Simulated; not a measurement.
# S2In4, r2SCAN0: a self-consistent calculation at fixed positions

Program: an electronic-structure code (development build), plane waves with its own PAW datasets. The cell is a crystal's, with a point defect. It was generated, and needn't be a real material.

## Input

Lengths are in Å, energies in eV and positions fractional. Keys for the starting density, mixing and convergence are left out.

```yaml
crystal:
  lattice:
    - [-3.302341, 0.072474, 3.220217]
    - [3.35001, -0.030775, 3.267887]
    - [-0.103249, 6.521999, 0.041699]
  atoms:
    - { symbol: S, position: [0.999213, 0.9861, 0.997523] }
    - { symbol: In, position: [0.503531, 0.491288, 0.504847] }
    - { symbol: In, position: [0.013911, 0.481376, 0.252005] }
    - { symbol: In, position: [0.491307, 0.009226, 0.749236] }
    - { symbol: S, position: [0.986584, 0.494055, 0.74788] }
    - { symbol: In, position: [0.488615, 0.023576, 0.247567] }
kpoints:
  mp_grid: { grid: [2, 2, 2], shift: [0, 0, 0] }
magnetization:
  spin_polarized: false
scf:
  occupations: { method: fermi_dirac, width: 0.1499 }
hamiltonian:
  pseudopotentials: { kind: paw }
  xc: r2scan0
basis:
  ecutwfc: 500
```

## Result

The hybrid ran on the mesh above. Its free energy and density were then corrected to a 4×4×3 mesh, by adding the change that an r2SCAN run showed between the two meshes.

- Free energy: -24256.3350 eV per cell, -4042.7225 eV per atom (its zero depends on the PAW datasets)
- Valence electrons: 64
- k-points at the start of the run: 8
- Spin: not polarised

Electrons near each atom are the smooth valence density's integral over a sphere (radii in Å: S 1.32, In 1.40). The spheres may overlap, only waves up to 11 Å⁻¹ are summed, and the values aren't ionic charges.

| Atom | Electrons |
|---|---|
| S 1 | 5.25 |
| In 2 | 11.58 |
| In 3 | 11.42 |
| In 4 | 11.42 |
| S 5 | 5.18 |
| In 6 | 11.47 |

Long-wave Fourier components of the smooth valence density, as its integral over the cell times exp(-iG·r), in electrons:

| h k l | d, Å | Re | Im |
|---|---|---|---|
| 0 0 1 | 6.519 | -6.40 | -5.74 |
| 0 1 0 | 4.678 | -0.10 | -3.56 |
| 1 0 0 | 4.609 | -11.5 | -1.52 |
| 0 1 -1 | 3.824 | 14.6 | -4.37 |
| 1 0 1 | 3.820 | 11.2 | -5.68 |
| 0 1 1 | 3.778 | 11.1 | 5.95 |
| 1 0 -1 | 3.709 | 13.4 | 5.27 |
| 1 -1 0 | 3.325 | -16.1 | -2.07 |
| 0 0 2 | 3.260 | -16.2 | -0.62 |
| 1 1 0 | 3.244 | -16.1 | 0.55 |
| 1 -1 1 | 3.000 | -3.89 | 5.20 |
| 1 -1 -1 | 2.925 | -5.55 | -4.47 |
| 1 1 1 | 2.919 | -4.13 | 5.04 |
| 1 1 -1 | 2.889 | -5.30 | -5.07 |

This state isn't known to be the ground state.
